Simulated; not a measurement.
# Sb4Ag4Mg4, PBE: a self-consistent calculation at fixed positions

Program: an electronic-structure code (development build), plane waves with its own PAW datasets. The cell is strained, with displaced atoms. It was generated, and needn't be a real material.

## Input

Lengths are in Å, energies in eV and positions fractional. Keys for the starting density, mixing and convergence are left out.

```yaml
crystal:
  lattice:
    - [4.518839, 0.047655, -6.94662]
    - [-0.00805, 4.432824, -0.035736]
    - [4.392248, -0.063754, 6.865407]
  atoms:
    - { symbol: Sb, position: [0.263816, 0.257818, 0.023715] }
    - { symbol: Sb, position: [0.766144, 0.30317, 0.488119] }
    - { symbol: Sb, position: [0.240685, 0.809981, 0.532254] }
    - { symbol: Sb, position: [0.737714, 0.703009, 0.9971] }
    - { symbol: Ag, position: [0.404477, 0.252226, 0.380453] }
    - { symbol: Ag, position: [0.860746, 0.211347, 0.863249] }
    - { symbol: Ag, position: [0.093962, 0.760835, 0.114879] }
    - { symbol: Ag, position: [0.619739, 0.681263, 0.59401] }
    - { symbol: Mg, position: [0.447158, 0.254553, 0.773763] }
    - { symbol: Mg, position: [0.968709, 0.310236, 0.305885] }
    - { symbol: Mg, position: [0.04016, 0.761498, 0.672423] }
    - { symbol: Mg, position: [0.545062, 0.725401, 0.233783] }
kpoints:
  mp_grid: { grid: [3, 4, 3], shift: [0.5, 0.0, 0.0] }
magnetization:
  spin_polarized: false
scf:
  occupations: { method: gaussian, width: 0.0664 }
  lower_state_search: "off"
hamiltonian:
  pseudopotentials: { kind: paw }
  xc: pbe
basis:
  ecutwfc: 420
```

## Result

- Free energy: -63995.6277 eV per cell, -5332.9690 eV per atom (its zero depends on the PAW datasets)
- Energy extrapolated to zero smearing: -63995.6256 eV per cell
- Valence electrons: 176
- k-points at the start of the run: 19
- Spin: not polarised

Electrons near each atom are the smooth valence density's integral over a sphere (radii in Å: Sb 1.40, Ag 1.40, Mg 1.40). The spheres may overlap, only waves up to 11 Å⁻¹ are summed, and the values aren't ionic charges.

| Atom | Electrons |
|---|---|
| Sb 1 | 13.17 |
| Sb 2 | 13.39 |
| Sb 3 | 13.29 |
| Sb 4 | 13.19 |
| Ag 5 | 18.16 |
| Ag 6 | 18.06 |
| Ag 7 | 18.07 |
| Ag 8 | 18.24 |
| Mg 9 | 8.79 |
| Mg 10 | 8.83 |
| Mg 11 | 8.97 |
| Mg 12 | 8.86 |

Long-wave Fourier components of the smooth valence density, as the integral over the cell of the density times exp(-iG·r), in electrons:

| h k l | d, Å | Re | Im |
|---|---|---|---|
| 1 0 0 | 7.550 | -1.12 | 4.84 |
| 0 0 1 | 7.425 | -7.74 | -1.13 |
| 1 0 -1 | 6.904 | 44.9 | -2.44 |
| 1 0 1 | 4.455 | 5.72 | 0.41 |
| 0 1 0 | 4.432 | -9.33 | -1.18 |
| 2 0 -1 | 4.120 | -1.96 | 12.0 |
| 1 0 -2 | 4.059 | 12.3 | 8.94 |
| 1 1 0 | 3.832 | 6.50 | -7.36 |
| 0 1 -1 | 3.826 | 4.63 | -4.24 |
| 1 -1 0 | 3.813 | 7.41 | -18.3 |
| 0 1 1 | 3.786 | 5.14 | 3.80 |
| 2 0 0 | 3.775 | -5.90 | 0.86 |
| 1 1 -1 | 3.758 | -16.1 | -0.02 |
| 0 0 2 | 3.712 | 21.4 | -4.92 |

This state isn't known to be the ground state.
